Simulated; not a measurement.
# Lu5H10, PBE: a self-consistent calculation at fixed positions

Program: an electronic-structure code (development build), plane waves with its own PAW datasets. The cell is a slab in vacuum. It was generated, and needn't be a real material.

## Input

Lengths are in Å, energies in eV and positions fractional. Keys for the starting density, mixing and convergence are left out.

```yaml
crystal:
  lattice:
    - [3.587258, 0.0, 0.0]
    - [1.627463, 3.070968, 0.0]
    - [0.0, 0.0, 24.795503]
  atoms:
    - { symbol: Lu, position: [0.186359, 0.126728, 0.055732] }
    - { symbol: Lu, position: [0.605104, 0.379337, 0.172631] }
    - { symbol: Lu, position: [0.885384, 0.706928, 0.300837] }
    - { symbol: Lu, position: [0.29918, 0.950649, 0.416903] }
    - { symbol: Lu, position: [0.650948, 0.273888, 0.529016] }
    - { symbol: H, position: [0.542208, 0.459139, 0.090084] }
    - { symbol: H, position: [0.849531, 0.768474, 0.215831] }
    - { symbol: H, position: [0.2467, 0.007311, 0.327277] }
    - { symbol: H, position: [0.647532, 0.340885, 0.451057] }
    - { symbol: H, position: [0.965844, 0.599147, 0.562627] }
    - { symbol: H, position: [0.822572, 0.799808, 0.028357] }
    - { symbol: H, position: [0.247943, 0.088537, 0.144711] }
    - { symbol: H, position: [0.55735, 0.427135, 0.265392] }
    - { symbol: H, position: [0.941051, 0.702432, 0.39279] }
    - { symbol: H, position: [0.362203, 0.951022, 0.498708] }
kpoints:
  mp_grid: { grid: [6, 6, 1], shift: [0.0, 0.5, 0.0] }
magnetization:
  spin_polarized: false
scf:
  occupations: { method: fermi_dirac }
  lower_state_search: "off"
hamiltonian:
  pseudopotentials: { kind: paw }
  xc: pbe
basis:
  ecutwfc: 420
```

## Result

- Free energy: -73828.4055 eV per cell, -4921.8937 eV per atom (its zero depends on the PAW datasets)
- Energy extrapolated to zero smearing: -73828.3543 eV per cell
- Valence electrons: 135
- k-points at the start of the run: 18
- Spin: not polarised

Electrons near each atom are the smooth valence density's integral over a sphere (radii in Å: Lu 1.40, H 0.66). The spheres may overlap, only waves up to 11 Å⁻¹ are summed, and the values aren't ionic charges.

| Atom | Electrons |
|---|---|
| Lu 1 | 22.87 |
| Lu 2 | 22.91 |
| Lu 3 | 22.94 |
| Lu 4 | 23.00 |
| Lu 5 | 22.96 |
| H 6 | 0.70 |
| H 7 | 0.68 |
| H 8 | 0.70 |
| H 9 | 0.73 |
| H 10 | 0.67 |
| H 11 | 0.68 |
| H 12 | 0.70 |
| H 13 | 0.68 |
| H 14 | 0.72 |
| H 15 | 0.72 |

Long-wave Fourier components of the smooth valence density, as its integral over the cell times exp(-iG·r), in electrons:

| h k l | d, Å | Re | Im |
|---|---|---|---|
| 0 0 1 | 24.796 | -20.4 | -66.8 |
| 0 0 2 | 12.398 | 21.7 | -9.64 |
| 0 0 3 | 8.265 | -13.7 | -16.4 |
| 0 0 4 | 6.199 | 8.53 | -19.2 |
| 0 0 5 | 4.959 | -6.45 | 1.20 |
| 0 0 6 | 4.133 | 4.87 | -20.9 |
| 0 0 7 | 3.542 | 16.2 | -14.3 |
| 1 0 0 | 3.170 | -9.54 | 4.63 |
| 1 0 1 | 3.144 | 14.3 | -14.0 |
| 1 0 -1 | 3.144 | 5.80 | -11.6 |
| 0 0 8 | 3.099 | -50.7 | -59.8 |
| 0 1 0 | 3.071 | 8.55 | -18.0 |
| 1 0 2 | 3.071 | 1.48 | -8.07 |
| 1 0 -2 | 3.071 | -20.6 | -35.7 |

This state isn't known to be the ground state.
